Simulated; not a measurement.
# F6Rb2KCr, PBE: a self-consistent calculation at fixed positions

Program: an electronic-structure code (development build), plane waves with its own PAW datasets. The cell matches entry 1532268 of the Crystallography Open Database, at 0.983 times its volume per atom.

## Input

Lengths are in Å, energies in eV and positions fractional. Keys for the starting density, mixing and convergence are left out.

```yaml
crystal:
  lattice:
    - [0.0, 4.382559, 4.382559]
    - [4.382559, 0.0, 4.382559]
    - [4.382559, 4.382559, 0.0]
  atoms:
    - { symbol: F, position: [0.78, 0.22, 0.22] }
    - { symbol: F, position: [0.22, 0.78, 0.22] }
    - { symbol: F, position: [0.22, 0.78, 0.78] }
    - { symbol: F, position: [0.78, 0.22, 0.78] }
    - { symbol: F, position: [0.22, 0.22, 0.78] }
    - { symbol: F, position: [0.78, 0.78, 0.22] }
    - { symbol: Rb, position: [0.25, 0.25, 0.25] }
    - { symbol: Rb, position: [0.75, 0.75, 0.75] }
    - { symbol: K, position: [0.5, 0.5, 0.5] }
    - { symbol: Cr, position: [0.0, 0.0, 0.0] }
kpoints:
  mp_grid: { grid: [4, 4, 4], shift: [0.0, 0.0, 0.0] }
magnetization:
  spin_polarized: false
scf:
  occupations: { method: fermi_dirac }
  lower_state_search: "off"
hamiltonian:
  pseudopotentials: { kind: paw }
  xc: pbe
basis:
  ecutwfc: 420
```

## Result

- Free energy: -16309.9670 eV per cell, -1630.9967 eV per atom (its zero depends on the PAW datasets)
- Energy extrapolated to zero smearing: -16309.7617 eV per cell
- Valence electrons: 83
- k-points at the start of the run: 8
- Spin: not polarised

Electrons near each atom are the smooth valence density's integral over a sphere (radii in Å: F 0.96, Rb 1.40, K 1.40, Cr 1.40). The spheres may overlap, only waves up to 11 Å⁻¹ are summed, and the values aren't ionic charges.

| Atom | Electrons |
|---|---|
| F 1 | 6.72 |
| F 2 | 6.72 |
| F 3 | 6.72 |
| F 4 | 6.72 |
| F 5 | 6.72 |
| F 6 | 6.72 |
| Rb 7 | 7.45 |
| Rb 8 | 7.45 |
| K 9 | 7.98 |
| Cr 10 | 14.23 |

Long-wave Fourier components of the smooth valence density, as its integral over the cell times exp(-iG·r), in electrons:

| h k l | d, Å | Re | Im |
|---|---|---|---|
| 0 0 1 | 5.061 | 12.0 | 0.00 |
| 0 1 0 | 5.061 | 12.0 | 0.00 |
| 1 0 0 | 5.061 | 12.0 | 0.00 |
| 1 1 1 | 5.061 | 12.0 | 0.00 |
| 0 1 1 | 4.383 | 19.3 | 0.00 |
| 1 0 1 | 4.383 | 19.3 | 0.00 |
| 1 1 0 | 4.383 | 19.3 | 0.00 |
| 1 2 1 | 3.099 | 13.7 | 0.00 |
| 2 1 1 | 3.099 | 13.7 | 0.00 |
| 0 1 -1 | 3.099 | 13.7 | 0.00 |
| 1 0 -1 | 3.099 | 13.7 | 0.00 |
| 1 1 2 | 3.099 | 13.7 | 0.00 |
| 1 -1 0 | 3.099 | 13.7 | 0.00 |
| 0 1 2 | 2.643 | 2.34 | 0.00 |

This state isn't known to be the ground state.
